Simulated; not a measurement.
# H8, a composed functional: a self-consistent calculation at fixed positions

Program: an electronic-structure code (development build), plane waves with its own PAW datasets. The cell is a known structure type with other elements put in, at an estimated volume, with no exact symmetry. It was generated, and needn't be a real material.

## Input

Lengths are in Å, energies in eV and positions fractional. Keys for the starting density, mixing and convergence are left out.

```yaml
crystal:
  lattice:
    - [3.80096567, -0.00138905, 0.0016877]
    - [-0.00138905, 3.79753915, 0.00437961]
    - [0.0016877, 0.00437961, 3.79540146]
  atoms:
    - { symbol: H, position: [0.01413, 0.003201, 0.999401] }
    - { symbol: H, position: [0.49768, 0.462912, 0.526847] }
    - { symbol: H, position: [0.998836, 0.517413, 0.253842] }
    - { symbol: H, position: [0.039898, 0.480149, 0.735163] }
    - { symbol: H, position: [0.209986, 0.02242, 0.49103] }
    - { symbol: H, position: [0.725781, 0.010584, 0.517335] }
    - { symbol: H, position: [0.527835, 0.743194, 0.994587] }
    - { symbol: H, position: [0.507987, 0.257981, 0.965916] }
kpoints:
  mp_grid: { grid: [5, 5, 5], shift: [0.5, 0.0, 0.5] }
magnetization:
  spin_polarized: false
scf:
  occupations: { method: cold, width: 0.1027 }
  lower_state_search: "off"
hamiltonian:
  pseudopotentials: { kind: paw }
  xc: { exchange: slater, correlation: pbe }
basis:
  ecutwfc: 420
```

## Result

- Free energy: -110.1272 eV per cell, -13.7659 eV per atom (its zero depends on the PAW datasets)
- Energy extrapolated to zero smearing: -110.1281 eV per cell
- Valence electrons: 8
- k-points at the start of the run: 63
- Spin: not polarised

Electrons near each atom are the smooth valence density's integral over a sphere (radii in Å: H 0.66). The spheres may overlap, only waves up to 11 Å⁻¹ are summed, and the values aren't ionic charges.

| Atom | Electrons |
|---|---|
| H 1 | 0.38 |
| H 2 | 0.38 |
| H 3 | 0.38 |
| H 4 | 0.37 |
| H 5 | 0.37 |
| H 6 | 0.38 |
| H 7 | 0.38 |
| H 8 | 0.38 |

Long-wave Fourier components of the smooth valence density, as its integral over the cell times exp(-iG·r), in electrons:

| h k l | d, Å | Re | Im |
|---|---|---|---|
| 1 0 0 | 3.801 | 0.05 | -0.06 |
| 0 1 0 | 3.797 | -0.04 | -0.31 |
| 0 0 1 | 3.795 | -0.07 | 0.31 |
| 0 1 1 | 2.688 | 0.20 | 0.16 |
| 1 -1 0 | 2.688 | 0.20 | 0.00 |
| 1 0 1 | 2.687 | -0.09 | -0.18 |
| 1 1 0 | 2.686 | 0.00 | 0.17 |
| 1 0 -1 | 2.684 | -0.15 | 0.32 |
| 0 1 -1 | 2.681 | -0.20 | 0.27 |
| 1 1 1 | 2.195 | -0.10 | -0.08 |
| 1 -1 -1 | 2.194 | 0.22 | -0.06 |
| 1 -1 1 | 2.192 | -0.06 | 0.11 |
| 1 1 -1 | 2.190 | 0.18 | -0.22 |
| 2 0 0 | 1.901 | 0.96 | -0.44 |

This state isn't known to be the ground state.
